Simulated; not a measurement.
# Ga4H4Sr2, a composed functional: a self-consistent calculation at fixed positions

Program: an electronic-structure code (development build), plane waves with its own PAW datasets. The cell is a slab in vacuum. It was generated, and needn't be a real material.

## Input

Lengths are in Å, energies in eV and positions fractional. Keys for the starting density, mixing and convergence are left out.

```yaml
crystal:
  lattice:
    - [4.672105, 0.0, 0.0]
    - [-0.169272, 7.613115, 0.0]
    - [0.0, 0.0, 19.26841535]
  atoms:
    - { symbol: Ga, position: [0.475408, 0.915988, 0.44725498] }
    - { symbol: Ga, position: [0.484816, 0.419053, 0.55783395] }
    - { symbol: Ga, position: [0.535504, 0.57319, 0.44470213] }
    - { symbol: Ga, position: [0.561392, 0.09035, 0.55886357] }
    - { symbol: H, position: [0.116063, 0.922719, 0.44113643] }
    - { symbol: H, position: [0.114426, 0.422879, 0.55526608] }
    - { symbol: H, position: [0.903405, 0.593642, 0.44812124] }
    - { symbol: H, position: [0.909304, 0.078337, 0.55764675] }
    - { symbol: Sr, position: [0.99852, 0.242951, 0.4433449] }
    - { symbol: Sr, position: [0.031906, 0.754967, 0.55341524] }
kpoints:
  mp_grid: { grid: [4, 3, 1], shift: [0.5, 0.5, 0.0] }
magnetization:
  spin_polarized: false
scf:
  occupations: { method: fermi_dirac }
  lower_state_search: "off"
hamiltonian:
  pseudopotentials: { kind: paw }
  xc: { exchange: r2scan, correlation: pbesol }
efield:
  axis: 3
  dipole_correction: true
basis:
  ecutwfc: 500
```

## Result

- Free energy: -22370.7632 eV per cell, -2237.0763 eV per atom (its zero depends on the PAW datasets)
- Energy extrapolated to zero smearing: -22370.7504 eV per cell
- Valence electrons: 76
- k-points at the start of the run: 6
- Spin: not polarised

Electrons near each atom are the smooth valence density's integral over a sphere (radii in Å: Ga 1.40, H 0.66, Sr 1.40). The spheres may overlap, only waves up to 11 Å⁻¹ are summed, and the values aren't ionic charges.

| Atom | Electrons |
|---|---|
| Ga 1 | 12.09 |
| Ga 2 | 12.07 |
| Ga 3 | 12.07 |
| Ga 4 | 12.14 |
| H 5 | 0.68 |
| H 6 | 0.67 |
| H 7 | 0.67 |
| H 8 | 0.70 |
| Sr 9 | 7.96 |
| Sr 10 | 7.98 |

Long-wave Fourier components of the smooth valence density, as its integral over the cell times exp(-iG·r), in electrons:

| h k l | d, Å | Re | Im |
|---|---|---|---|
| 0 0 1 | 19.268 | -70.4 | 0.48 |
| 0 0 2 | 9.634 | 55.0 | -0.77 |
| 0 1 0 | 7.613 | -0.07 | -0.82 |
| 0 1 1 | 7.080 | 3.60 | 0.74 |
| 0 1 -1 | 7.080 | -3.50 | 0.44 |
| 0 0 3 | 6.423 | -33.5 | 0.72 |
| 0 1 2 | 5.973 | -6.60 | -0.21 |
| 0 1 -2 | 5.973 | 6.58 | 0.24 |
| 0 1 3 | 4.909 | 8.66 | -0.64 |
| 0 1 -3 | 4.909 | -8.77 | -0.99 |
| 0 0 4 | 4.817 | 10.4 | -0.30 |
| 1 0 0 | 4.671 | -26.7 | 2.36 |
| 1 0 1 | 4.540 | 24.4 | -2.69 |
| 1 0 -1 | 4.540 | 25.2 | -1.65 |

This state isn't known to be the ground state.
